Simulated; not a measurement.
# Rh4Ge4Nb4, BLYP: a self-consistent calculation at fixed positions

Program: an electronic-structure code (development build), plane waves with its own PAW datasets. The cell is a slab in vacuum. It was generated, and needn't be a real material.

## Input

Lengths are in Å, energies in eV and positions fractional. Keys for the starting density, mixing and convergence are left out.

```yaml
crystal:
  lattice:
    - [3.80747, 0.0, 0.0]
    - [-0.034236, -6.460174, 0.0]
    - [0.0, 0.0, 16.381611]
  atoms:
    - { symbol: Rh, position: [0.247575, 0.14797, 0.373531] }
    - { symbol: Rh, position: [0.738296, 0.359071, 0.143135] }
    - { symbol: Rh, position: [0.259647, 0.650605, 0.085008] }
    - { symbol: Rh, position: [0.747028, 0.850752, 0.313167] }
    - { symbol: Ge, position: [0.246603, 0.769674, 0.40294] }
    - { symbol: Ge, position: [0.758166, 0.734132, 0.17523] }
    - { symbol: Ge, position: [0.238213, 0.26315, 0.055418] }
    - { symbol: Ge, position: [0.744324, 0.233722, 0.284828] }
    - { symbol: Nb, position: [0.248442, 0.018562, 0.192543] }
    - { symbol: Nb, position: [0.742808, 0.475015, 0.42363] }
    - { symbol: Nb, position: [0.255671, 0.524517, 0.262406] }
    - { symbol: Nb, position: [0.747896, 0.970995, 0.037634] }
kpoints:
  mp_grid: { grid: [5, 3, 1], shift: [0.5, 0.0, 0.0] }
magnetization:
  spin_polarized: false
scf:
  occupations: { method: fermi_dirac, width: 0.0545 }
  lower_state_search: "off"
hamiltonian:
  pseudopotentials: { kind: paw }
  xc: blyp
basis:
  ecutwfc: 420
```

## Result

- Free energy: -61149.2406 eV per cell, -5095.7701 eV per atom (its zero depends on the PAW datasets)
- Energy extrapolated to zero smearing: -61149.1874 eV per cell
- Valence electrons: 176
- k-points at the start of the run: 8
- Spin: not polarised

Electrons near each atom are the smooth valence density's integral over a sphere (radii in Å: Rh 1.40, Ge 1.40, Nb 1.40). The spheres may overlap, only waves up to 11 Å⁻¹ are summed, and the values aren't ionic charges.

| Atom | Electrons |
|---|---|
| Rh 1 | 16.32 |
| Rh 2 | 16.55 |
| Rh 3 | 16.35 |
| Rh 4 | 16.57 |
| Ge 5 | 13.27 |
| Ge 6 | 13.72 |
| Ge 7 | 13.26 |
| Ge 8 | 13.59 |
| Nb 9 | 11.33 |
| Nb 10 | 11.11 |
| Nb 11 | 11.32 |
| Nb 12 | 11.16 |

Long-wave Fourier components of the smooth valence density, as its integral over the cell times exp(-iG·r), in electrons:

| h k l | d, Å | Re | Im |
|---|---|---|---|
| 0 0 1 | 16.382 | 16.1 | -121 |
| 0 0 2 | 8.191 | -15.7 | -5.00 |
| 0 1 0 | 6.460 | 0.15 | 1.27 |
| 0 1 1 | 6.010 | -0.41 | -4.21 |
| 0 1 -1 | 6.010 | -3.74 | -3.51 |
| 0 0 3 | 5.460 | 15.0 | -38.6 |
| 0 1 2 | 5.072 | -3.65 | 12.2 |
| 0 1 -2 | 5.072 | -2.82 | -14.3 |
| 0 1 3 | 4.170 | 22.3 | 0.41 |
| 0 1 -3 | 4.170 | 18.0 | -14.5 |
| 0 0 4 | 4.095 | -23.5 | -13.6 |
| 1 0 0 | 3.807 | -1.24 | -0.38 |
| 1 0 1 | 3.709 | 6.05 | 1.75 |
| 1 0 -1 | 3.709 | -6.23 | -0.43 |

This state isn't known to be the ground state.
